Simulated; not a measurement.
# C8Au2Rb2, PBE with spin-orbit coupling: a self-consistent calculation at fixed positions

Program: an electronic-structure code (development build), plane waves with its own PAW datasets. The cell is a known structure type with other elements put in, then strained and with its atoms displaced. It was generated, and needn't be a real material.

## Input

Lengths are in Å, energies in eV and positions fractional. Keys for the starting density, mixing and convergence are left out.

```yaml
crystal:
  lattice:
    - [5.196238, 0.044233, 5.066813]
    - [0.042805, 4.896313, -7.6e-05]
    - [-3.120719, -0.026711, 5.064139]
  atoms:
    - { symbol: C, position: [0.090008, 0.958914, 0.2759] }
    - { symbol: C, position: [0.392146, 0.476098, 0.214057] }
    - { symbol: C, position: [0.88476, 0.009017, 0.736938] }
    - { symbol: C, position: [0.613853, 0.519784, 0.732843] }
    - { symbol: C, position: [0.157265, 0.300677, 0.871259] }
    - { symbol: C, position: [0.345977, 0.786184, 0.643973] }
    - { symbol: C, position: [0.818465, 0.707932, 0.138269] }
    - { symbol: C, position: [0.648625, 0.218339, 0.360681] }
    - { symbol: Au, position: [0.003743, 0.004301, 0.021082] }
    - { symbol: Au, position: [0.493924, 0.503285, 0.500632] }
    - { symbol: Rb, position: [0.998948, 0.464597, 0.514061] }
    - { symbol: Rb, position: [0.490139, 0.994055, 0.980135] }
kpoints:
  mp_grid: { grid: [3, 4, 3], shift: [0.5, 0.0, 0.5] }
magnetization:
  noncollinear: true
  spin_orbit: true
scf:
  occupations: { method: gaussian, width: 0.0373 }
hamiltonian:
  pseudopotentials: { kind: paw_fr }
  xc: pbe
basis:
  ecutwfc: 420
```

## Result

- Free energy: -34874.0202 eV per cell, -2906.1683 eV per atom (its zero depends on the PAW datasets)
- Energy extrapolated to zero smearing: -34874.0154 eV per cell
- Valence electrons: 88
- k-points at the start of the run: 19
- Spin: spinor wavefunctions, with every site's spin moment under 0.01 μB

Electrons near each atom are the smooth valence density's integral over a sphere (radii in Å: C 1.06, Au 1.40, Rb 1.40). The spheres may overlap, only waves up to 11 Å⁻¹ are summed, and the values aren't ionic charges.

| Atom | Electrons |
|---|---|
| C 1 | 3.63 |
| C 2 | 3.30 |
| C 3 | 3.25 |
| C 4 | 3.61 |
| C 5 | 3.32 |
| C 6 | 3.51 |
| C 7 | 3.22 |
| C 8 | 3.45 |
| Au 9 | 18.74 |
| Au 10 | 19.10 |
| Rb 11 | 7.56 |
| Rb 12 | 7.56 |

Long-wave Fourier components of the smooth valence density, as its integral over the cell times exp(-iG·r), in electrons:

| h k l | d, Å | Re | Im |
|---|---|---|---|
| 1 0 0 | 7.081 | -0.45 | -0.71 |
| 0 0 1 | 5.804 | -0.30 | -0.54 |
| 1 0 1 | 5.065 | 21.8 | -3.09 |
| 0 1 0 | 4.896 | -0.34 | -0.70 |
| 1 0 -1 | 4.073 | 19.7 | 1.44 |
| 1 1 0 | 4.055 | 24.4 | -1.70 |
| 1 -1 0 | 4.000 | 24.6 | 1.92 |
| 0 1 -1 | 3.765 | 34.7 | 2.09 |
| 0 1 1 | 3.720 | 34.1 | -1.21 |
| 2 0 0 | 3.541 | 33.7 | 0.69 |
| 1 -1 1 | 3.520 | -0.28 | -3.95 |
| 1 1 1 | 3.520 | -0.81 | -2.86 |
| 2 0 1 | 3.368 | -1.60 | -1.55 |
| 1 1 -1 | 3.158 | -10.2 | 2.78 |

A later search on this cell and these settings reached a state 12 meV per atom lower, so the state above isn't the ground state.
